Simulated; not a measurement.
# SiPt3, r2SCAN: a self-consistent calculation at fixed positions

Program: an electronic-structure code (development build), plane waves with its own PAW datasets. The system is an isolated atom, molecule or cluster in a periodic box.

## Input

Lengths are in Å, energies in eV and positions fractional. Keys for the starting density, mixing and convergence are left out.

```yaml
crystal:
  lattice:
    - [9.53608, 0.0, 0.0]
    - [0.0, 11.38216, 0.0]
    - [0.0, 0.0, 9.664166]
  atoms:
    - { symbol: Si, position: [0.494281432, 0.485560203, 0.499015406] }
    - { symbol: Pt, position: [0.60446255, 0.335439413, 0.609704884] }
    - { symbol: Pt, position: [0.55162777, 0.668615004, 0.441371146] }
    - { symbol: Pt, position: [0.39553745, 0.331384996, 0.390295116] }
kpoints:
  mp_grid: { grid: [1, 1, 1], shift: [0.0, 0.0, 0.0] }
magnetization:
  spin_polarized: true
scf:
  occupations: { method: methfessel_paxton, width: 0.0448 }
hamiltonian:
  pseudopotentials: { kind: paw }
  xc: r2scan
total_charge: -1
basis:
  ecutwfc: 500
```

## Result

- Free energy: -38243.6372 eV per cell, -9560.9093 eV per atom (its zero depends on the PAW datasets)
- Energy extrapolated to zero smearing: -38243.6372 eV per cell
- Valence electrons: 59
- k-points at the start of the run: 1
- Spin: collinear
- Total spin moment of the cell: about 1.0 μB

Electrons near each atom are the smooth valence density's integral over a sphere (radii in Å: Si 1.40, Pt 1.40). The spheres may overlap, only waves up to 11 Å⁻¹ are summed, and the values aren't ionic charges. The spin moments are the program's own, from other spheres that don't overlap.

| Atom | Electrons | Spin moment, μB |
|---|---|---|
| Si 1 | 3.75 | 0.00 |
| Pt 2 | 16.87 | 0.23 |
| Pt 3 | 16.94 | 0.01 |
| Pt 4 | 16.88 | 0.22 |

Long-wave Fourier components of the smooth valence density, as its integral over the cell times exp(-iG·r), in electrons:

| h k l | d, Å | Re | Im |
|---|---|---|---|
| 0 1 0 | 11.382 | -30.0 | -15.4 |
| 0 0 1 | 9.664 | -46.3 | -6.21 |
| 1 0 0 | 9.536 | -47.2 | 5.33 |
| 0 1 1 | 7.367 | 28.7 | 11.7 |
| 0 1 -1 | 7.367 | 18.6 | 6.14 |
| 1 1 0 | 7.310 | 19.4 | 6.51 |
| 1 -1 0 | 7.310 | 28.8 | -12.1 |
| 1 0 1 | 6.788 | 26.7 | 0.83 |
| 1 0 -1 | 6.788 | 48.2 | -10.3 |
| 1 1 1 | 5.830 | -14.3 | 7.06 |
| 1 1 -1 | 5.830 | -15.8 | -11.7 |
| 1 -1 1 | 5.830 | -13.5 | -7.29 |
| 1 -1 -1 | 5.830 | -33.2 | 21.6 |
| 0 2 0 | 5.691 | -21.0 | 14.2 |

This state isn't known to be the ground state.
